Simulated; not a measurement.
# YbMn6Ge6, PBE: a self-consistent calculation at fixed positions

Program: an electronic-structure code (development build), plane waves with its own PAW datasets. The cell is a slab in vacuum. It was generated, and needn't be a real material.

## Input

Lengths are in Å, energies in eV and positions fractional. Keys for the starting density, mixing and convergence are left out.

```yaml
crystal:
  lattice:
    - [8.124149, 0.0, 0.0]
    - [-0.132366, -5.118788, 0.0]
    - [0.0, 0.0, 19.93696446]
  atoms:
    - { symbol: Yb, position: [0.003966, 0.923306, 0.431607] }
    - { symbol: Mn, position: [0.260178, 0.653523, 0.54364962] }
    - { symbol: Mn, position: [0.260708, 0.152593, 0.54919532] }
    - { symbol: Mn, position: [0.226655, 0.4201, 0.43039328] }
    - { symbol: Mn, position: [0.754523, 0.442902, 0.4301726] }
    - { symbol: Mn, position: [0.754251, 0.156431, 0.54668213] }
    - { symbol: Mn, position: [0.761611, 0.662026, 0.54592475] }
    - { symbol: Ge, position: [0.509335, 0.409085, 0.50056189] }
    - { symbol: Ge, position: [0.505095, 0.908642, 0.57252769] }
    - { symbol: Ge, position: [0.991696, 0.42105, 0.5064482] }
    - { symbol: Ge, position: [0.007528, 0.8867, 0.57365626] }
    - { symbol: Ge, position: [0.335777, 0.920219, 0.43058037] }
    - { symbol: Ge, position: [0.672192, 0.916157, 0.42634374] }
kpoints:
  mp_grid: { grid: [3, 4, 1], shift: [0.5, 0.0, 0.0] }
magnetization:
  spin_polarized: false
scf:
  occupations: { method: fermi_dirac }
  lower_state_search: "off"
hamiltonian:
  pseudopotentials: { kind: paw }
  xc: pbe
efield:
  axis: 3
  dipole_correction: true
  amplitude: 0.276
basis:
  ecutwfc: 420
```

## Result

- Free energy: -62949.8077 eV per cell, -4842.2929 eV per atom (its zero depends on the PAW datasets)
- Energy extrapolated to zero smearing: -62949.3467 eV per cell
- Valence electrons: 198
- k-points at the start of the run: 7
- Spin: not polarised

Electrons near each atom are the smooth valence density's integral over a sphere (radii in Å: Yb 1.40, Mn 1.40, Ge 1.40). The spheres may overlap, only waves up to 11 Å⁻¹ are summed, and the values aren't ionic charges.

| Atom | Electrons |
|---|---|
| Yb 1 | 22.17 |
| Mn 2 | 14.70 |
| Mn 3 | 14.57 |
| Mn 4 | 14.35 |
| Mn 5 | 14.45 |
| Mn 6 | 14.63 |
| Mn 7 | 14.75 |
| Ge 8 | 13.06 |
| Ge 9 | 13.05 |
| Ge 10 | 13.30 |
| Ge 11 | 13.10 |
| Ge 12 | 12.90 |
| Ge 13 | 12.89 |

Long-wave Fourier components of the smooth valence density, as its integral over the cell times exp(-iG·r), in electrons:

| h k l | d, Å | Re | Im |
|---|---|---|---|
| 0 0 1 | 19.937 | -183 | -4.63 |
| 0 0 2 | 9.969 | 141 | 6.39 |
| 1 0 0 | 8.121 | 11.6 | 1.20 |
| 1 0 1 | 7.521 | -10.1 | -5.34 |
| 1 0 -1 | 7.521 | -10.8 | 3.17 |
| 0 0 3 | 6.646 | -84.6 | -3.65 |
| 1 0 2 | 6.296 | 6.96 | 8.39 |
| 1 0 -2 | 6.296 | 7.87 | -6.82 |
| 1 0 3 | 5.143 | -2.99 | -9.85 |
| 1 0 -3 | 5.143 | -3.43 | 8.91 |
| 0 1 0 | 5.119 | 14.5 | 13.0 |
| 0 0 4 | 4.984 | 25.2 | -3.56 |
| 0 1 1 | 4.958 | -12.1 | -8.83 |
| 0 1 -1 | 4.958 | -9.59 | -12.2 |

This state isn't known to be the ground state.
